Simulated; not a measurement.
# NH, r2SCAN: a self-consistent calculation at fixed positions

Program: an electronic-structure code (development build), plane waves with its own PAW datasets. The system is an isolated atom, molecule or cluster in a periodic box.

## Input

Lengths are in Å, energies in eV and positions fractional. Keys for the starting density, mixing and convergence are left out.

```yaml
crystal:
  lattice:
    - [8.807832, 0.0, 0.0]
    - [0.0, 9.124189, 0.0]
    - [0.0, 0.0, 8.437844]
  atoms:
    - { symbol: "N", position: [0.468776252, 0.533837577, 0.537116392], spin: 2.0 }
    - { symbol: H, position: [0.531223748, 0.466162423, 0.462883608] }
kpoints:
  mp_grid: { grid: [1, 1, 1], shift: [0.0, 0.0, 0.0] }
magnetization:
  spin_polarized: true
scf:
  occupations: { method: fermi_dirac, width: 0.0125 }
hamiltonian:
  pseudopotentials: { kind: paw }
  xc: r2scan
basis:
  ecutwfc: 500
```

## Result

- Free energy: -397.3079 eV per cell, -198.6539 eV per atom (its zero depends on the PAW datasets)
- Energy extrapolated to zero smearing: -397.3079 eV per cell
- Valence electrons: 6
- k-points at the start of the run: 1
- Spin: collinear
- Total spin moment of the cell: about 2.0 μB

Electrons near each atom are the smooth valence density's integral over a sphere (radii in Å: N 1.02, H 0.66). The spheres may overlap, only waves up to 11 Å⁻¹ are summed, and the values aren't ionic charges. The spin moments are the program's own, from other spheres that don't overlap.

| Atom | Electrons | Spin moment, μB |
|---|---|---|
| N 1 | 4.49 | 0.52 |
| H 2 | 0.94 | -0.01 |

Long-wave Fourier components of the smooth valence density, as its integral over the cell times exp(-iG·r), in electrons:

| h k l | d, Å | Re | Im |
|---|---|---|---|
| 0 1 0 | 9.124 | -5.56 | 0.92 |
| 1 0 0 | 8.808 | -5.56 | -0.84 |
| 0 0 1 | 8.438 | -5.48 | 1.00 |
| 1 1 0 | 6.337 | 5.40 | -0.07 |
| 1 -1 0 | 6.337 | 4.92 | 1.62 |
| 0 1 1 | 6.195 | 4.80 | -1.75 |
| 0 1 -1 | 6.195 | 5.37 | 0.08 |
| 1 0 1 | 6.093 | 5.35 | -0.15 |
| 1 0 -1 | 6.093 | 4.83 | 1.68 |
| 1 1 1 | 5.067 | -4.93 | 0.95 |
| 1 1 -1 | 5.067 | -4.97 | -0.83 |
| 1 -1 1 | 5.067 | -5.02 | -0.67 |
| 1 -1 -1 | 5.067 | -4.00 | -2.26 |
| 0 2 0 | 4.562 | 4.45 | -1.52 |

This state isn't known to be the ground state.
